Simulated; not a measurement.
# Ba2Zn2S2O2, PBE: a self-consistent calculation at fixed positions

Program: an electronic-structure code (development build), plane waves with its own PAW datasets. The cell is a slab in vacuum. It was generated, and needn't be a real material.

## Input

Lengths are in Å, energies in eV and positions fractional. Keys for the starting density, mixing and convergence are left out.

```yaml
crystal:
  lattice:
    - [6.164393, 0.0, 0.0]
    - [-0.33402, 6.751457, 0.0]
    - [0.0, 0.0, 19.94289478]
  atoms:
    - { symbol: Ba, position: [0.753446, 0.791091, 0.42621696] }
    - { symbol: Ba, position: [0.286922, 0.340913, 0.57378304] }
    - { symbol: Zn, position: [0.734835, 0.246118, 0.48229538] }
    - { symbol: Zn, position: [0.214434, 0.89798, 0.52020673] }
    - { symbol: S, position: [0.765897, 0.522331, 0.56363865] }
    - { symbol: S, position: [0.232512, 0.616615, 0.43805375] }
    - { symbol: O, position: [0.024092, 0.085635, 0.49829454] }
    - { symbol: O, position: [0.480876, 0.072263, 0.51150896] }
kpoints:
  mp_grid: { grid: [3, 3, 1], shift: [0.0, 0.5, 0.0] }
magnetization:
  spin_polarized: false
scf:
  occupations: { method: fermi_dirac }
  lower_state_search: "off"
hamiltonian:
  pseudopotentials: { kind: paw }
  xc: pbe
efield:
  axis: 3
  dipole_correction: true
  amplitude: -0.056
basis:
  ecutwfc: 420
```

## Result

- Free energy: -21480.5060 eV per cell, -2685.0632 eV per atom (its zero depends on the PAW datasets)
- Energy extrapolated to zero smearing: -21480.4993 eV per cell
- Valence electrons: 68
- k-points at the start of the run: 5
- Spin: not polarised

Electrons near each atom are the smooth valence density's integral over a sphere (radii in Å: Ba 1.40, Zn 1.40, S 1.32, O 0.95). The spheres may overlap, only waves up to 11 Å⁻¹ are summed, and the values aren't ionic charges.

| Atom | Electrons |
|---|---|
| Ba 1 | 7.30 |
| Ba 2 | 7.35 |
| Zn 3 | 11.15 |
| Zn 4 | 11.59 |
| S 5 | 5.19 |
| S 6 | 5.18 |
| O 7 | 5.59 |
| O 8 | 5.59 |

Long-wave Fourier components of the smooth valence density, as its integral over the cell times exp(-iG·r), in electrons:

| h k l | d, Å | Re | Im |
|---|---|---|---|
| 0 0 1 | 19.943 | -63.9 | 0.64 |
| 0 0 2 | 9.971 | 53.1 | -1.21 |
| 0 1 0 | 6.752 | 7.75 | -4.66 |
| 0 0 3 | 6.648 | -39.0 | 1.66 |
| 0 1 1 | 6.395 | -3.58 | 3.34 |
| 0 1 -1 | 6.395 | -13.8 | 6.86 |
| 1 0 0 | 6.157 | 0.92 | -1.25 |
| 1 0 1 | 5.883 | 3.48 | 0.36 |
| 1 0 -1 | 5.883 | -5.45 | 2.13 |
| 0 1 2 | 5.590 | 2.97 | -3.62 |
| 0 1 -2 | 5.590 | 19.4 | -8.83 |
| 1 0 2 | 5.239 | -6.83 | 0.29 |
| 1 0 -2 | 5.239 | 9.16 | -2.75 |
| 0 0 4 | 4.986 | 25.6 | -1.96 |

This state isn't known to be the ground state.
